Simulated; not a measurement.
# NaRhRb2F6, a composed functional: a self-consistent calculation at fixed positions

Program: an electronic-structure code (development build), plane waves with its own PAW datasets. The cell matches entry 1539956 of the Crystallography Open Database, at 0.994 times its volume per atom.

## Input

Lengths are in Å, energies in eV and positions fractional. Keys for the starting density, mixing and convergence are left out.

```yaml
crystal:
  lattice:
    - [0.0, 4.23678392, 4.23678392]
    - [4.23678392, 0.0, 4.23678392]
    - [4.23678392, 4.23678392, 0.0]
  atoms:
    - { symbol: Na, position: [0.5, 0.5, 0.5] }
    - { symbol: Rh, position: [0.0, 0.0, 0.0] }
    - { symbol: Rb, position: [0.25, 0.25, 0.25] }
    - { symbol: Rb, position: [0.75, 0.75, 0.75] }
    - { symbol: F, position: [0.766, 0.234, 0.234] }
    - { symbol: F, position: [0.234, 0.766, 0.234] }
    - { symbol: F, position: [0.234, 0.766, 0.766] }
    - { symbol: F, position: [0.766, 0.234, 0.766] }
    - { symbol: F, position: [0.234, 0.234, 0.766] }
    - { symbol: F, position: [0.766, 0.766, 0.234] }
kpoints:
  mp_grid: { grid: [4, 4, 4], shift: [0.0, 0.0, 0.0] }
magnetization:
  spin_polarized: false
scf:
  occupations: { method: fermi_dirac }
  lower_state_search: "off"
hamiltonian:
  pseudopotentials: { kind: paw }
  xc: { exchange: r2scan, correlation: pbe }
basis:
  ecutwfc: 500
```

## Result

- Free energy: -19326.6820 eV per cell, -1932.6682 eV per atom (its zero depends on the PAW datasets)
- Energy extrapolated to zero smearing: -19326.6820 eV per cell
- Valence electrons: 86
- k-points at the start of the run: 8
- Spin: not polarised

Electrons near each atom are the smooth valence density's integral over a sphere (radii in Å: Na 1.40, Rh 1.40, Rb 1.40, F 0.96). The spheres may overlap, only waves up to 11 Å⁻¹ are summed, and the values aren't ionic charges.

| Atom | Electrons |
|---|---|
| Na 1 | 8.43 |
| Rh 2 | 16.61 |
| Rb 3 | 7.47 |
| Rb 4 | 7.47 |
| F 5 | 6.76 |
| F 6 | 6.76 |
| F 7 | 6.76 |
| F 8 | 6.76 |
| F 9 | 6.76 |
| F 10 | 6.76 |

Long-wave Fourier components of the smooth valence density, as its integral over the cell times exp(-iG·r), in electrons:

| h k l | d, Å | Re | Im |
|---|---|---|---|
| 0 0 1 | 4.892 | 9.95 | 0.00 |
| 0 1 0 | 4.892 | 9.95 | 0.00 |
| 1 0 0 | 4.892 | 9.95 | 0.00 |
| 1 1 1 | 4.892 | 9.95 | 0.00 |
| 0 1 1 | 4.237 | 21.6 | 0.00 |
| 1 0 1 | 4.237 | 21.6 | 0.00 |
| 1 1 0 | 4.237 | 21.6 | 0.00 |
| 0 1 -1 | 2.996 | 14.9 | 0.00 |
| 1 0 -1 | 2.996 | 14.9 | 0.00 |
| 1 1 2 | 2.996 | 14.9 | 0.00 |
| 1 2 1 | 2.996 | 14.9 | 0.00 |
| 1 -1 0 | 2.996 | 14.9 | 0.00 |
| 2 1 1 | 2.996 | 14.9 | 0.00 |
| 0 1 2 | 2.555 | 1.93 | 0.00 |

This state isn't known to be the ground state.
